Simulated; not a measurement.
# Yb2Te2, PBE +U: a self-consistent calculation at fixed positions

Program: an electronic-structure code (development build), plane waves with its own PAW datasets. The cell is strained, with displaced atoms. It was generated, and needn't be a real material.

## Input

Lengths are in Å, energies in eV and positions fractional. Keys for the starting density, mixing and convergence are left out.

```yaml
crystal:
  lattice:
    - [-3.232788, -0.100588, 3.152947]
    - [3.323278, 0.023762, 3.243437]
    - [0.12435, 6.382355, -0.076826]
  atoms:
    - { symbol: Yb, position: [0.956551, 0.996682, 0.980548], spin: 1, spin_axis: [0.52069, -0.26977, -0.81] }
    - { symbol: Yb, position: [0.469518, 0.495511, 0.485082], spin: 1, spin_axis: [0.03323, 0.80451, -0.59301] }
    - { symbol: Te, position: [0.99043, 0.939044, 0.472728] }
    - { symbol: Te, position: [0.559541, 0.461293, 0.014604] }
kpoints:
  mp_grid: { grid: [4, 4, 3], shift: [0.0, 0.0, 0.0] }
magnetization:
  noncollinear: true
  spin_orbit: false
scf:
  occupations: { method: fermi_dirac }
hamiltonian:
  pseudopotentials: { kind: paw }
  xc: pbe
  hubbard:
    projectors: all-electron-ortho-atomic
    sites: [{ species: Yb, l: f, u_eff: 3.64 }]
basis:
  ecutwfc: 420
```

## Result

- Free energy: -41555.2050 eV per cell, -10388.8013 eV per atom (its zero depends on the PAW datasets)
- Energy extrapolated to zero smearing: -41555.2034 eV per cell
- Valence electrons: 80
- k-points at the start of the run: 48
- Spin: spinor wavefunctions, with every site's spin moment under 0.01 μB

Electrons near each atom are the smooth valence density's integral over a sphere (radii in Å: Yb 1.40, Te 1.40). The spheres may overlap, only waves up to 11 Å⁻¹ are summed, and the values aren't ionic charges.

| Atom | Electrons |
|---|---|
| Yb 1 | 22.09 |
| Yb 2 | 22.06 |
| Te 3 | 14.24 |
| Te 4 | 14.27 |

Eigenvalues of the Hubbard occupation matrices (spin and orbital together):

- Yb 1 4f: 0.99 0.99 0.99 0.99 0.99 0.99 1.00 1.00 1.00 1.00 1.00 1.00 1.00 1.00
- Yb 2 4f: 0.99 0.99 0.99 0.99 0.99 0.99 1.00 1.00 1.00 1.00 1.00 1.00 1.00 1.00

Long-wave Fourier components of the smooth valence density, as the integral over the cell of the density times exp(-iG·r), in electrons:

| h k l | d, Å | Re | Im |
|---|---|---|---|
| 0 0 1 | 6.377 | 0.09 | -3.09 |
| 0 1 0 | 4.642 | -0.55 | 1.54 |
| 1 0 0 | 4.511 | 0.48 | 6.90 |
| 0 1 1 | 3.770 | 16.0 | -2.78 |
| 1 0 -1 | 3.762 | 14.7 | 9.01 |
| 0 1 -1 | 3.736 | 15.2 | -9.15 |
| 1 0 1 | 3.608 | 13.8 | 14.6 |
| 1 -1 0 | 3.275 | 51.8 | -1.96 |
| 1 1 0 | 3.196 | 51.9 | 11.7 |
| 0 0 2 | 3.189 | 52.5 | 8.85 |
| 1 -1 -1 | 2.961 | -0.26 | 0.74 |
| 1 1 -1 | 2.886 | 0.23 | -2.05 |
| 1 -1 1 | 2.868 | -2.67 | -2.72 |
| 1 1 1 | 2.830 | 0.84 | -5.57 |

This state isn't known to be the ground state.
